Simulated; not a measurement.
# Bi2Ni2, a composed functional: a self-consistent calculation at fixed positions

Program: an electronic-structure code (development build), plane waves with its own PAW datasets. The cell is a known structure type with other elements put in, then strained and with its atoms displaced. It was generated, and needn't be a real material.

## Input

Lengths are in Å, energies in eV and positions fractional. Keys for the starting density, mixing and convergence are left out.

```yaml
crystal:
  lattice:
    - [2.209745, 3.794612, -0.028567]
    - [-2.20134, 3.78976, -0.004317]
    - [-0.039095, -0.030607, 7.169631]
  atoms:
    - { symbol: Bi, position: [0.344442, 0.306217, 0.35738] }
    - { symbol: Bi, position: [0.689748, 0.647844, 0.860829] }
    - { symbol: Ni, position: [0.298378, 0.354535, 0.985598] }
    - { symbol: Ni, position: [0.695581, 0.673772, 0.506165] }
kpoints:
  mp_grid: { grid: [5, 5, 3], shift: [0.0, 0.0, 0.5] }
magnetization:
  spin_polarized: false
scf:
  occupations: { method: fermi_dirac }
  lower_state_search: "off"
hamiltonian:
  pseudopotentials: { kind: paw }
  xc: { exchange: { rpw86: 0.81, slater: 0.19 }, correlation: pbe }
basis:
  ecutwfc: 420
```

## Result

- Free energy: -36461.2154 eV per cell, -9115.3038 eV per atom (its zero depends on the PAW datasets)
- Energy extrapolated to zero smearing: -36461.1646 eV per cell
- Valence electrons: 66
- k-points at the start of the run: 38
- Spin: not polarised

Electrons near each atom are the smooth valence density's integral over a sphere (radii in Å: Bi 1.40, Ni 1.38). The spheres may overlap, only waves up to 11 Å⁻¹ are summed, and the values aren't ionic charges.

| Atom | Electrons |
|---|---|
| Bi 1 | 12.78 |
| Bi 2 | 12.84 |
| Ni 3 | 17.45 |
| Ni 4 | 17.42 |

Long-wave Fourier components of the smooth valence density, as its integral over the cell times exp(-iG·r), in electrons:

| h k l | d, Å | Re | Im |
|---|---|---|---|
| 0 0 1 | 7.169 | 0.17 | 2.02 |
| 1 0 0 | 3.817 | -18.5 | 0.78 |
| 0 1 0 | 3.809 | -25.2 | 0.12 |
| 1 1 0 | 3.792 | -29.5 | 0.92 |
| 0 0 2 | 3.585 | 25.4 | 19.7 |
| 1 0 -1 | 3.388 | 12.8 | -18.1 |
| 0 1 1 | 3.371 | -14.9 | -17.0 |
| 1 1 -1 | 3.364 | -8.84 | 13.5 |
| 0 1 -1 | 3.357 | 7.68 | -11.6 |
| 1 0 1 | 3.350 | -9.65 | -16.5 |
| 1 1 1 | 3.340 | 12.4 | 12.2 |
| 1 0 -2 | 2.631 | -9.07 | 6.58 |
| 0 1 2 | 2.617 | -8.67 | -5.37 |
| 1 1 -2 | 2.616 | -12.0 | 8.67 |

This state isn't known to be the ground state.
